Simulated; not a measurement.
# Na2O8V2Ca2, r2SCAN: a self-consistent calculation at fixed positions

Program: an electronic-structure code (development build), plane waves with its own PAW datasets. The cell is strained, with displaced atoms. It was generated, and needn't be a real material.

## Input

Lengths are in Å, energies in eV and positions fractional. Keys for the starting density, mixing and convergence are left out.

```yaml
crystal:
  lattice:
    - [2.9330943, 4.66425916, 0.0066085]
    - [3.00458449, -4.70952468, -0.00721059]
    - [0.00073196, -0.01063719, -7.27233183]
  atoms:
    - { symbol: Na, position: [0.48663412, 0.51211235, 0.00185195] }
    - { symbol: Na, position: [0.48863175, 0.50227725, 0.50633573] }
    - { symbol: O, position: [0.25335908, 0.75506532, 0.45197323] }
    - { symbol: O, position: [0.76216572, 0.25712803, 0.94721618] }
    - { symbol: O, position: [0.74639313, 0.25967741, 0.55483733] }
    - { symbol: O, position: [0.24770196, 0.75834984, 0.05232194] }
    - { symbol: O, position: [0.69926542, 0.81066926, 0.75823819] }
    - { symbol: O, position: [0.28242914, 0.18888543, 0.26178769] }
    - { symbol: O, position: [0.828633, 0.70109805, 0.25016267] }
    - { symbol: O, position: [0.19299812, 0.28456695, 0.75723534] }
    - { symbol: V, position: [0.86096193, 0.14800987, 0.75574009] }
    - { symbol: V, position: [0.16223754, 0.85345483, 0.25698161] }
    - { symbol: Ca, position: [0.17034139, 0.83716099, 0.74817592] }
    - { symbol: Ca, position: [0.83566068, 0.16950886, 0.24747355] }
kpoints:
  mp_grid: { grid: [4, 4, 3], shift: [0.0, 0.0, 0.5] }
magnetization:
  spin_polarized: false
scf:
  occupations: { method: fermi_dirac }
  lower_state_search: "off"
hamiltonian:
  pseudopotentials: { kind: paw }
  xc: r2scan
basis:
  ecutwfc: 500
```

## Result

- Free energy: -17020.1427 eV per cell, -1215.7245 eV per atom (its zero depends on the PAW datasets)
- Energy extrapolated to zero smearing: -17020.1427 eV per cell
- Valence electrons: 112
- k-points at the start of the run: 26
- Spin: not polarised

Electrons near each atom are the smooth valence density's integral over a sphere (radii in Å: Na 1.40, O 0.95, V 1.40, Ca 1.40). The spheres may overlap, only waves up to 11 Å⁻¹ are summed, and the values aren't ionic charges.

| Atom | Electrons |
|---|---|
| Na 1 | 8.35 |
| Na 2 | 8.37 |
| O 3 | 5.78 |
| O 4 | 5.73 |
| O 5 | 5.66 |
| O 6 | 5.74 |
| O 7 | 5.73 |
| O 8 | 5.75 |
| O 9 | 5.76 |
| O 10 | 5.79 |
| V 11 | 14.90 |
| V 12 | 15.26 |
| Ca 13 | 8.41 |
| Ca 14 | 8.39 |

Long-wave Fourier components of the smooth valence density, as its integral over the cell times exp(-iG·r), in electrons:

| h k l | d, Å | Re | Im |
|---|---|---|---|
| 0 0 1 | 7.272 | 0.04 | 0.50 |
| 0 1 0 | 5.051 | 5.89 | 0.35 |
| 1 0 0 | 4.981 | 6.19 | -2.72 |
| 1 -1 0 | 4.686 | -3.01 | 1.07 |
| 0 1 1 | 4.152 | 10.9 | 0.12 |
| 0 1 -1 | 4.145 | -10.8 | -0.08 |
| 1 0 -1 | 4.112 | 12.0 | 1.59 |
| 1 0 1 | 4.107 | -10.4 | 0.68 |
| 1 -1 -1 | 3.945 | 19.5 | 0.62 |
| 1 -1 1 | 3.934 | -19.3 | 3.86 |
| 0 0 2 | 3.636 | -20.6 | 1.78 |
| 1 1 0 | 2.969 | 40.7 | -2.74 |
| 0 1 2 | 2.953 | -29.1 | 2.74 |
| 0 1 -2 | 2.949 | -30.2 | -0.52 |

This state isn't known to be the ground state.
